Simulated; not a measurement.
# Rh4Fe4, PBE: a self-consistent calculation at fixed positions

Program: an electronic-structure code (development build), plane waves with its own PAW datasets. The cell is strained, with displaced atoms. It was generated, and needn't be a real material.

## Input

Lengths are in Å, energies in eV and positions fractional. Keys for the starting density, mixing and convergence are left out.

```yaml
crystal:
  lattice:
    - [5.984898, 3.108599, -0.182825]
    - [0.099705, 6.017788, -0.181213]
    - [-0.046109, -0.090607, 2.961676]
  atoms:
    - { symbol: Rh, position: [0.262322, 0.111151, 0.486659], spin: -1.0 }
    - { symbol: Rh, position: [0.225338, 0.63221, 0.508351], spin: -1.0 }
    - { symbol: Rh, position: [0.75457, 0.344606, 0.497904], spin: 1.0 }
    - { symbol: Rh, position: [0.743053, 0.869912, 0.475401], spin: 1.0 }
    - { symbol: Fe, position: [0.007088, 0.020004, 0.966601], spin: 4.0 }
    - { symbol: Fe, position: [0.004489, 0.485019, 0.014422], spin: -4.0 }
    - { symbol: Fe, position: [0.517095, 0.224615, 0.942545], spin: -4.0 }
    - { symbol: Fe, position: [0.494358, 0.782703, 0.961649], spin: -4.0 }
kpoints:
  mp_grid: { grid: [3, 4, 6], shift: [0.0, 0.5, 0.0] }
magnetization:
  spin_polarized: true
scf:
  occupations: { method: fermi_dirac, width: 0.1069 }
hamiltonian:
  pseudopotentials: { kind: paw }
  xc: pbe
basis:
  ecutwfc: 420
```

## Result

- Free energy: -43532.7279 eV per cell, -5441.5910 eV per atom (its zero depends on the PAW datasets)
- Energy extrapolated to zero smearing: -43532.5874 eV per cell
- Valence electrons: 132
- k-points at the start of the run: 36
- Spin: collinear
- Total spin moment of the cell: about -0.1 μB

Electrons near each atom are the smooth valence density's integral over a sphere (radii in Å: Rh 1.40, Fe 1.40). The spheres may overlap, only waves up to 11 Å⁻¹ are summed, and the values aren't ionic charges. The spin moments are the program's own, from other spheres that don't overlap.

| Atom | Electrons | Spin moment, μB |
|---|---|---|
| Rh 1 | 16.64 | -0.10 |
| Rh 2 | 16.33 | 0.20 |
| Rh 3 | 16.46 | 0.10 |
| Rh 4 | 16.53 | -0.25 |
| Fe 5 | 15.95 | 2.95 |
| Fe 6 | 15.74 | 3.04 |
| Fe 7 | 15.88 | -3.00 |
| Fe 8 | 15.88 | -2.97 |

Long-wave Fourier components of the smooth valence density, as the integral over the cell of the density times exp(-iG·r), in electrons:

| h k l | d, Å | Re | Im |
|---|---|---|---|
| 1 0 0 | 5.931 | 1.01 | 0.19 |
| 1 1 0 | 5.429 | -3.62 | -1.19 |
| 0 1 0 | 5.291 | 8.21 | -3.26 |
| 2 1 0 | 3.352 | 3.03 | -0.04 |
| 1 -1 0 | 3.255 | -10.5 | 1.58 |
| 1 2 0 | 3.003 | 1.77 | -9.94 |
| 2 0 0 | 2.965 | 3.20 | -5.20 |
| 0 0 1 | 2.957 | 1.65 | 5.94 |
| 2 2 0 | 2.715 | 2.25 | 0.68 |
| 1 0 -1 | 2.678 | -0.90 | 4.68 |
| 1 1 -1 | 2.674 | -1.45 | -8.34 |
| 0 2 0 | 2.646 | -2.48 | -0.27 |
| 0 1 -1 | 2.626 | -0.02 | -4.21 |
| 1 0 1 | 2.615 | 1.20 | -4.85 |

This state isn't known to be the ground state.
